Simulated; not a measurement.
# Li3Zn2Sn2Se8, a composed functional: a self-consistent calculation at fixed positions

Program: an electronic-structure code (development build), plane waves with its own PAW datasets. The cell is a crystal's, with a point defect. It was generated, and needn't be a real material.

## Input

Lengths are in Å, energies in eV and positions fractional. Keys for the starting density, mixing and convergence are left out.

```yaml
crystal:
  lattice:
    - [6.679912, 0.096187, 0.091927]
    - [0.101158, 6.739677, 0.014277]
    - [0.107206, 0.016799, 8.252074]
  atoms:
    - { symbol: Li, position: [0.91018, 0.82936, 0.864947] }
    - { symbol: Li, position: [0.368067, 0.66724, 0.118703] }
    - { symbol: Li, position: [0.910674, 0.337998, 0.581745] }
    - { symbol: Zn, position: [0.330845, 0.668463, 0.604193] }
    - { symbol: Zn, position: [0.880706, 0.336131, 0.123502] }
    - { symbol: Sn, position: [0.857413, 0.757409, 0.345525] }
    - { symbol: Sn, position: [0.341178, 0.189045, 0.872921] }
    - { symbol: Se, position: [0.520166, 0.809373, 0.376689] }
    - { symbol: Se, position: [0.993546, 0.190053, 0.840851] }
    - { symbol: Se, position: [0.499309, 0.344336, 0.605387] }
    - { symbol: Se, position: [0.968247, 0.675406, 0.106157] }
    - { symbol: Se, position: [0.486888, 0.843211, 0.863221] }
    - { symbol: Se, position: [0.039242, 0.178941, 0.394157] }
    - { symbol: Se, position: [0.0141, 0.672942, 0.631981] }
    - { symbol: Se, position: [0.463195, 0.338871, 0.100393] }
kpoints:
  mp_grid: { grid: [3, 3, 3], shift: [0.0, 0.0, 0.0] }
magnetization:
  spin_polarized: false
scf:
  occupations: { method: fermi_dirac }
  lower_state_search: "off"
hamiltonian:
  pseudopotentials: { kind: paw }
  xc: { exchange: r2scan, correlation: pbesol }
total_charge: -2
basis:
  ecutwfc: 500
```

## Result

- Free energy: -63240.7153 eV per cell, -4216.0477 eV per atom (its zero depends on the PAW datasets)
- Energy extrapolated to zero smearing: -63240.6666 eV per cell
- Valence electrons: 191
- k-points at the start of the run: 14
- Spin: not polarised

Electrons near each atom are the smooth valence density's integral over a sphere (radii in Å: Li 1.40, Zn 1.40, Sn 1.40, Se 1.40). The spheres may overlap, only waves up to 11 Å⁻¹ are summed, and the values aren't ionic charges.

| Atom | Electrons |
|---|---|
| Li 1 | 3.10 |
| Li 2 | 2.93 |
| Li 3 | 3.44 |
| Zn 4 | 11.61 |
| Zn 5 | 11.09 |
| Sn 6 | 12.69 |
| Sn 7 | 12.54 |
| Se 8 | 15.36 |
| Se 9 | 15.30 |
| Se 10 | 15.12 |
| Se 11 | 15.58 |
| Se 12 | 15.18 |
| Se 13 | 15.08 |
| Se 14 | 15.43 |
| Se 15 | 15.28 |

Long-wave Fourier components of the smooth valence density, as its integral over the cell times exp(-iG·r), in electrons:

| h k l | d, Å | Re | Im |
|---|---|---|---|
| 0 0 1 | 8.250 | -0.72 | 5.56 |
| 0 1 0 | 6.737 | -11.5 | 3.68 |
| 1 0 0 | 6.676 | 5.99 | -6.18 |
| 1 0 1 | 5.259 | 20.5 | -10.6 |
| 0 1 1 | 5.228 | 10.6 | -14.4 |
| 0 1 -1 | 5.209 | -4.96 | -25.7 |
| 1 0 -1 | 5.123 | -23.2 | 11.8 |
| 1 1 0 | 4.813 | -11.1 | -3.36 |
| 1 -1 0 | 4.674 | 6.90 | 0.25 |
| 1 1 1 | 4.197 | -14.1 | 7.25 |
| 0 0 2 | 4.125 | 4.87 | -1.66 |
| 1 1 -1 | 4.119 | -8.81 | -8.57 |
| 1 -1 1 | 4.095 | -6.01 | -19.6 |
| 1 -1 -1 | 4.039 | -2.28 | -4.31 |

This state isn't known to be the ground state.
